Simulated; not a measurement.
# Ba2Fe4S6, LDA: a self-consistent calculation at fixed positions

Program: an electronic-structure code (development build), plane waves with its own PAW datasets. The cell matches entry 1527523 of the Crystallography Open Database, at 0.968 times its volume per atom.

## Input

Lengths are in Å, energies in eV and positions fractional. Keys for the starting density, mixing and convergence are left out.

```yaml
crystal:
  lattice:
    - [4.34411093, 5.5486515, 0.0]
    - [4.34411093, -5.5486515, 0.0]
    - [0.0, 0.0, -5.22866064]
  atoms:
    - { symbol: Ba, position: [0.6859, 0.3141, 0.75] }
    - { symbol: Ba, position: [0.3141, 0.6859, 0.25] }
    - { symbol: Fe, position: [0.8464, 0.8464, 0.0] }
    - { symbol: Fe, position: [0.1536, 0.1536, 0.5] }
    - { symbol: Fe, position: [0.1536, 0.1536, 0.0] }
    - { symbol: Fe, position: [0.8464, 0.8464, 0.5] }
    - { symbol: S, position: [0.5842, 0.8306, 0.75] }
    - { symbol: S, position: [0.4158, 0.1694, 0.25] }
    - { symbol: S, position: [0.8306, 0.5842, 0.25] }
    - { symbol: S, position: [0.1694, 0.4158, 0.75] }
    - { symbol: S, position: [0.1147, 0.8853, 0.75] }
    - { symbol: S, position: [0.8853, 0.1147, 0.25] }
kpoints:
  mp_grid: { grid: [3, 3, 4], shift: [0.5, 0.5, 0.5] }
magnetization:
  spin_polarized: false
scf:
  occupations: { method: fermi_dirac, width: 0.0852 }
  lower_state_search: "off"
hamiltonian:
  pseudopotentials: { kind: paw }
  xc: lda
basis:
  ecutwfc: 420
```

## Result

- Free energy: -34468.2764 eV per cell, -2872.3564 eV per atom (its zero depends on the PAW datasets)
- Energy extrapolated to zero smearing: -34468.1525 eV per cell
- Valence electrons: 120
- k-points at the start of the run: 8
- Spin: not polarised

Electrons near each atom are the smooth valence density's integral over a sphere (radii in Å: Ba 1.40, Fe 1.40, S 1.32). The spheres may overlap, only waves up to 11 Å⁻¹ are summed, and the values aren't ionic charges.

| Atom | Electrons |
|---|---|
| Ba 1 | 7.31 |
| Ba 2 | 7.31 |
| Fe 3 | 16.13 |
| Fe 4 | 16.13 |
| Fe 5 | 16.13 |
| Fe 6 | 16.13 |
| S 7 | 5.36 |
| S 8 | 5.36 |
| S 9 | 5.36 |
| S 10 | 5.36 |
| S 11 | 5.53 |
| S 12 | 5.53 |

Long-wave Fourier components of the smooth valence density, as its integral over the cell times exp(-iG·r), in electrons:

| h k l | d, Å | Re | Im |
|---|---|---|---|
| 0 1 0 | 6.841 | 31.5 | 0.00 |
| 1 0 0 | 6.841 | 31.5 | 0.00 |
| 1 -1 0 | 5.549 | 49.3 | 0.00 |
| 1 1 0 | 4.344 | -13.7 | 0.00 |
| 0 1 1 | 4.154 | 1.86 | 0.00 |
| 0 1 -1 | 4.154 | -1.86 | 0.00 |
| 1 0 1 | 4.154 | -1.86 | 0.00 |
| 1 0 -1 | 4.154 | 1.86 | 0.00 |
| 1 -1 1 | 3.805 | -0.43 | 0.00 |
| 1 -1 -1 | 3.805 | 0.43 | 0.00 |
| 0 2 0 | 3.421 | -22.4 | 0.00 |
| 2 0 0 | 3.421 | -22.4 | 0.00 |
| 1 -2 0 | 3.404 | 34.4 | 0.00 |
| 2 -1 0 | 3.404 | 34.4 | 0.00 |

This state isn't known to be the ground state.
